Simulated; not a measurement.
# PBi2O4Yb, r2SCAN: a self-consistent calculation at fixed positions

Program: an electronic-structure code (development build), plane waves with its own PAW datasets. The cell is a known structure type with other elements put in, at an estimated volume. It was generated, and needn't be a real material.

## Input

Lengths are in Å, energies in eV and positions fractional. Keys for the starting density, mixing and convergence are left out.

```yaml
crystal:
  lattice:
    - [3.760843, 0.0, 0.0]
    - [0.0, 3.760843, 0.0]
    - [0.0, 0.0, 8.70268]
  atoms:
    - { symbol: P, position: [0.0, 0.0, 0.5] }
    - { symbol: Bi, position: [0.5, 0.5, 0.7194] }
    - { symbol: Bi, position: [0.5, 0.5, 0.2806] }
    - { symbol: O, position: [0.5, 0.0, 0.847] }
    - { symbol: O, position: [0.0, 0.5, 0.847] }
    - { symbol: O, position: [0.5, 0.0, 0.153] }
    - { symbol: O, position: [0.0, 0.5, 0.153] }
    - { symbol: Yb, position: [0.0, 0.0, 0.0] }
kpoints:
  mp_grid: { grid: [5, 5, 2], shift: [0.5, 0.5, 0.0] }
magnetization:
  spin_polarized: false
scf:
  occupations: { method: fermi_dirac, width: 0.1491 }
  lower_state_search: standard
hamiltonian:
  pseudopotentials: { kind: paw }
  xc: r2scan
basis:
  ecutwfc: 500
```

## Result

- Free energy: -41662.7153 eV per cell, -5207.8394 eV per atom (its zero depends on the PAW datasets)
- Energy extrapolated to zero smearing: -41662.4326 eV per cell
- Valence electrons: 83
- k-points at the start of the run: 12
- Spin: not polarised

Electrons near each atom are the smooth valence density's integral over a sphere (radii in Å: P 1.39, Bi 1.40, O 0.95, Yb 1.40). The spheres may overlap, only waves up to 11 Å⁻¹ are summed, and the values aren't ionic charges.

| Atom | Electrons |
|---|---|
| P 1 | 4.07 |
| Bi 2 | 12.82 |
| Bi 3 | 12.82 |
| O 4 | 5.77 |
| O 5 | 5.77 |
| O 6 | 5.77 |
| O 7 | 5.77 |
| Yb 8 | 22.17 |

Long-wave Fourier components of the smooth valence density, as its integral over the cell times exp(-iG·r), in electrons:

| h k l | d, Å | Re | Im |
|---|---|---|---|
| 0 0 1 | 8.703 | 26.3 | 0.00 |
| 0 0 2 | 4.351 | -4.37 | 0.00 |
| 0 1 0 | 3.761 | 1.95 | 0.00 |
| 1 0 0 | 3.761 | 1.95 | 0.00 |
| 0 1 1 | 3.452 | 18.9 | 0.00 |
| 0 1 -1 | 3.452 | 18.9 | 0.00 |
| 1 0 1 | 3.452 | 18.9 | 0.00 |
| 1 0 -1 | 3.452 | 18.9 | 0.00 |
| 0 0 3 | 2.901 | 5.73 | 0.00 |
| 0 1 2 | 2.845 | 31.0 | 0.00 |
| 0 1 -2 | 2.845 | 31.0 | 0.00 |
| 1 0 2 | 2.845 | 31.0 | 0.00 |
| 1 0 -2 | 2.845 | 31.0 | 0.00 |
| 1 1 0 | 2.659 | 13.4 | 0.00 |

This state isn't known to be the ground state.
